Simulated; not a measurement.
# Mn2Sn4, a composed functional: a self-consistent calculation at fixed positions

Program: an electronic-structure code (development build), plane waves with its own PAW datasets. The cell matches entry 1524517 of the Crystallography Open Database, at 1.039 times its volume per atom.

## Input

Lengths are in Å, energies in eV and positions fractional. Keys for the starting density, mixing and convergence are left out.

```yaml
crystal:
  lattice:
    - [-3.372415, 3.372415, 2.758604]
    - [3.372415, -3.372415, 2.758604]
    - [3.372415, 3.372415, -2.758604]
  atoms:
    - { symbol: Mn, position: [0.25, 0.25, 0.0] }
    - { symbol: Mn, position: [0.75, 0.75, 0.0] }
    - { symbol: Sn, position: [0.6623, 0.1623, 0.8246] }
    - { symbol: Sn, position: [0.1623, 0.3377, 0.5] }
    - { symbol: Sn, position: [0.3377, 0.8377, 0.1754] }
    - { symbol: Sn, position: [0.8377, 0.6623, 0.5] }
kpoints:
  mp_grid: { grid: [4, 4, 4], shift: [0.5, 0.5, 0.5] }
magnetization:
  spin_polarized: false
scf:
  occupations: { method: fermi_dirac, width: 0.0975 }
  lower_state_search: "off"
hamiltonian:
  pseudopotentials: { kind: paw }
  xc:
    exchange: { pbe: { weight: 1.0, kappa: 0.451, mu: 0.1889 } }
    correlation: lyp
basis:
  ecutwfc: 420
```

## Result

- Free energy: -31706.3907 eV per cell, -5284.3985 eV per atom (its zero depends on the PAW datasets)
- Energy extrapolated to zero smearing: -31706.2596 eV per cell
- Valence electrons: 86
- k-points at the start of the run: 11
- Spin: not polarised

Electrons near each atom are the smooth valence density's integral over a sphere (radii in Å: Mn 1.40, Sn 1.40). The spheres may overlap, only waves up to 11 Å⁻¹ are summed, and the values aren't ionic charges.

| Atom | Electrons |
|---|---|
| Mn 1 | 14.40 |
| Mn 2 | 14.40 |
| Sn 3 | 12.25 |
| Sn 4 | 12.25 |
| Sn 5 | 12.25 |
| Sn 6 | 12.25 |

Long-wave Fourier components of the smooth valence density, as its integral over the cell times exp(-iG·r), in electrons:

| h k l | d, Å | Re | Im |
|---|---|---|---|
| 0 0 1 | 4.769 | 13.6 | 0.00 |
| 1 -1 0 | 4.769 | 13.6 | 0.00 |
| 1 -1 1 | 3.372 | 6.19 | 0.00 |
| 1 -1 -1 | 3.372 | 6.19 | 0.00 |
| 1 1 -1 | 2.759 | 10.5 | 0.00 |
| 0 1 1 | 2.647 | 22.0 | 0.00 |
| 0 1 -2 | 2.647 | -22.0 | 0.00 |
| 1 0 1 | 2.647 | -22.0 | 0.00 |
| 1 0 -2 | 2.647 | 22.0 | 0.00 |
| 2 -1 0 | 2.647 | 22.0 | 0.00 |
| 1 -2 0 | 2.647 | -22.0 | 0.00 |
| 1 -2 1 | 2.647 | 22.0 | 0.00 |
| 2 -1 -1 | 2.647 | -22.0 | 0.00 |
| 0 2 -1 | 2.388 | -24.8 | 0.00 |

This state isn't known to be the ground state.
